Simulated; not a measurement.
# Os4Th2, PBEsol with spin-orbit coupling: a self-consistent calculation at fixed positions

Program: an electronic-structure code (development build), plane waves with its own PAW datasets. The cell is a known structure type with other elements put in, then strained and with its atoms displaced. It was generated, and needn't be a real material.

## Input

Lengths are in Å, energies in eV and positions fractional. Keys for the starting density, mixing and convergence are left out.

```yaml
crystal:
  lattice:
    - [-0.144524, 3.893556, 3.892485]
    - [3.848201, -0.117393, 3.865354]
    - [3.85424, 3.872464, -0.123432]
  atoms:
    - { symbol: Os, position: [0.646033, 0.629296, 0.583033] }
    - { symbol: Os, position: [0.113894, 0.608165, 0.639049] }
    - { symbol: Os, position: [0.629253, 0.646048, 0.08574] }
    - { symbol: Os, position: [0.588823, 0.122913, 0.677257] }
    - { symbol: Th, position: [0.012549, 0.995083, 0.02578] }
    - { symbol: Th, position: [0.271044, 0.227963, 0.261521] }
kpoints:
  mp_grid: { grid: [4, 4, 4], shift: [0.0, 0.0, 0.0] }
magnetization:
  noncollinear: true
  spin_orbit: true
scf:
  occupations: { method: fermi_dirac }
hamiltonian:
  pseudopotentials: { kind: paw_fr }
  xc: pbesol
basis:
  ecutwfc: 420
```

## Result

- Free energy: -71375.1969 eV per cell, -11895.8661 eV per atom (its zero depends on the PAW datasets)
- Energy extrapolated to zero smearing: -71375.0961 eV per cell
- Valence electrons: 88
- k-points at the start of the run: 36
- Spin: spinor wavefunctions, with every site's spin moment under 0.01 μB

Electrons near each atom are the smooth valence density's integral over a sphere (radii in Å: Os 1.40, Th 1.40). The spheres may overlap, only waves up to 11 Å⁻¹ are summed, and the values aren't ionic charges.

| Atom | Electrons |
|---|---|
| Os 1 | 14.82 |
| Os 2 | 14.83 |
| Os 3 | 14.90 |
| Os 4 | 14.90 |
| Th 5 | 8.64 |
| Th 6 | 8.64 |

Long-wave Fourier components of the smooth valence density, as its integral over the cell times exp(-iG·r), in electrons:

| h k l | d, Å | Re | Im |
|---|---|---|---|
| 1 0 0 | 4.617 | -11.1 | 9.59 |
| 0 0 1 | 4.584 | -7.00 | 12.1 |
| 0 1 0 | 4.574 | -8.67 | 11.1 |
| 1 1 1 | 4.396 | -10.1 | -11.6 |
| 1 0 1 | 3.939 | -1.99 | -0.34 |
| 1 1 0 | 3.938 | -8.35 | -0.54 |
| 0 1 1 | 3.919 | 5.09 | -1.51 |
| 1 0 -1 | 2.833 | 5.05 | 2.26 |
| 1 -1 0 | 2.830 | 6.54 | -2.81 |
| 0 1 -1 | 2.821 | 6.96 | 0.85 |
| 2 1 1 | 2.750 | 5.92 | -0.96 |
| 1 1 2 | 2.730 | 6.11 | -10.5 |
| 1 2 1 | 2.725 | 5.79 | 0.86 |
| 1 -1 -1 | 2.409 | 8.13 | 15.5 |

This state isn't known to be the ground state.
